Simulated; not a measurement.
# DyBrBi2O4, PBE: a self-consistent calculation at fixed positions

Program: an electronic-structure code (development build), plane waves with its own PAW datasets. The cell is strained, with displaced atoms. It was generated, and needn't be a real material.

## Input

Lengths are in Å, energies in eV and positions fractional. Keys for the starting density, mixing and convergence are left out.

```yaml
crystal:
  lattice:
    - [3.97197, 0.012197, -0.017176]
    - [0.012197, 3.863833, -0.06735]
    - [-0.040557, -0.159036, 9.195926]
  atoms:
    - { symbol: Dy, position: [0.005987, 0.992453, 0.996249], spin: 5.0 }
    - { symbol: Br, position: [0.002737, 0.926306, 0.501885] }
    - { symbol: Bi, position: [0.491946, 0.567886, 0.74301] }
    - { symbol: Bi, position: [0.500481, 0.499014, 0.274887] }
    - { symbol: O, position: [0.418567, 0.939473, 0.831561] }
    - { symbol: O, position: [3.0e-06, 0.518845, 0.81765] }
    - { symbol: O, position: [0.512317, 0.040014, 0.137749] }
    - { symbol: O, position: [0.004915, 0.568911, 0.183228] }
kpoints:
  mp_grid: { grid: [5, 5, 2], shift: [0.0, 0.5, 0.0] }
magnetization:
  spin_polarized: true
scf:
  occupations: { method: fermi_dirac }
hamiltonian:
  pseudopotentials: { kind: paw }
  xc: pbe
basis:
  ecutwfc: 420
```

## Result

- Free energy: -40451.6403 eV per cell, -5056.4550 eV per atom (its zero depends on the PAW datasets)
- Energy extrapolated to zero smearing: -40451.5439 eV per cell
- Valence electrons: 81
- k-points at the start of the run: 26
- Spin: collinear
- Total spin moment of the cell: about 5.0 μB

Electrons near each atom are the smooth valence density's integral over a sphere (radii in Å: Dy 1.40, Br 1.40, Bi 1.40, O 0.95). The spheres may overlap, only waves up to 11 Å⁻¹ are summed, and the values aren't ionic charges. The spin moments are the program's own, from other spheres that don't overlap.

| Atom | Electrons | Spin moment, μB |
|---|---|---|
| Dy 1 | 17.75 | 4.78 |
| Br 2 | 6.08 | 0.01 |
| Bi 3 | 13.87 | 0.00 |
| Bi 4 | 12.76 | 0.00 |
| O 5 | 6.09 | 0.02 |
| O 6 | 5.75 | 0.02 |
| O 7 | 5.68 | 0.02 |
| O 8 | 5.69 | 0.02 |

Long-wave Fourier components of the smooth valence density, as the integral over the cell of the density times exp(-iG·r), in electrons:

| h k l | d, Å | Re | Im |
|---|---|---|---|
| 0 0 1 | 9.191 | 20.9 | 1.32 |
| 0 0 2 | 4.596 | -11.4 | 2.24 |
| 1 0 0 | 3.972 | -0.01 | -3.39 |
| 0 1 0 | 3.862 | -0.32 | 9.81 |
| 1 0 -1 | 3.657 | 8.17 | -1.69 |
| 1 0 1 | 3.635 | 13.8 | -1.29 |
| 0 1 -1 | 3.605 | 19.1 | -1.00 |
| 0 1 1 | 3.517 | 9.14 | 1.04 |
| 0 0 3 | 3.064 | -2.83 | -2.30 |
| 1 0 -2 | 3.018 | 25.5 | 1.07 |
| 0 1 -2 | 3.009 | 34.0 | -1.29 |
| 1 0 2 | 2.992 | 29.5 | 0.98 |
| 0 1 2 | 2.907 | 30.2 | -5.63 |
| 1 1 0 | 2.777 | 13.1 | -0.94 |

This state isn't known to be the ground state. An open f shell has many self-consistent states, and a run often ends in a higher one.
